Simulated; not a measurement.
# Sb2PrNi2, PBE: a self-consistent calculation at fixed positions

Program: an electronic-structure code (development build), plane waves with its own PAW datasets. The cell is a known structure type with other elements put in, then strained and with its atoms displaced. It was generated, and needn't be a real material.

## Input

Lengths are in Å, energies in eV and positions fractional. Keys for the starting density, mixing and convergence are left out.

```yaml
crystal:
  lattice:
    - [0.135076, 4.244842, 0.001753]
    - [4.26223, 0.135076, -0.002123]
    - [2.201061, 2.187971, -4.887467]
  atoms:
    - { symbol: Sb, position: [0.271437, 0.39952, 0.261731] }
    - { symbol: Sb, position: [0.644854, 0.563301, 0.783995] }
    - { symbol: Pr, position: [0.064754, 0.001611, 0.999003] }
    - { symbol: Ni, position: [0.777109, 0.226537, 0.485042] }
    - { symbol: Ni, position: [0.159727, 0.768581, 0.542961] }
kpoints:
  mp_grid: { grid: [5, 5, 4], shift: [0.5, 0.0, 0.0] }
magnetization:
  spin_polarized: false
scf:
  occupations: { method: fermi_dirac }
  lower_state_search: "off"
hamiltonian:
  pseudopotentials: { kind: paw }
  xc: pbe
basis:
  ecutwfc: 420
```

## Result

- Free energy: -31580.2117 eV per cell, -6316.0423 eV per atom (its zero depends on the PAW datasets)
- Energy extrapolated to zero smearing: -31580.0053 eV per cell
- Valence electrons: 79
- k-points at the start of the run: 51
- Spin: not polarised

Electrons near each atom are the smooth valence density's integral over a sphere (radii in Å: Sb 1.40, Pr 1.40, Ni 1.38). The spheres may overlap, only waves up to 11 Å⁻¹ are summed, and the values aren't ionic charges.

| Atom | Electrons |
|---|---|
| Sb 1 | 14.09 |
| Sb 2 | 13.82 |
| Pr 3 | 10.65 |
| Ni 4 | 18.38 |
| Ni 5 | 18.21 |

Long-wave Fourier components of the smooth valence density, as the integral over the cell of the density times exp(-iG·r), in electrons:

| h k l | d, Å | Re | Im |
|---|---|---|---|
| 0 0 1 | 4.887 | -20.7 | 2.60 |
| 0 1 1 | 3.903 | -13.5 | 0.98 |
| 0 1 0 | 3.901 | -6.87 | -2.18 |
| 1 0 0 | 3.890 | 9.82 | -3.06 |
| 1 0 1 | 3.887 | -18.7 | -6.09 |
| 1 1 1 | 3.103 | -4.74 | -1.65 |
| 1 -1 0 | 2.912 | -4.84 | -4.39 |
| 1 1 2 | 2.620 | 33.3 | -0.46 |
| 1 1 0 | 2.620 | 26.6 | 2.73 |
| 0 1 2 | 2.588 | 28.5 | -4.02 |
| 0 1 -1 | 2.586 | 12.1 | 1.78 |
| 1 0 -1 | 2.584 | 4.01 | -0.07 |
| 1 0 2 | 2.582 | 8.05 | -1.78 |
| 1 -1 -1 | 2.503 | 14.1 | 1.09 |

This state isn't known to be the ground state. Spin polarisation was switched off, and a magnetic state may lie much lower.
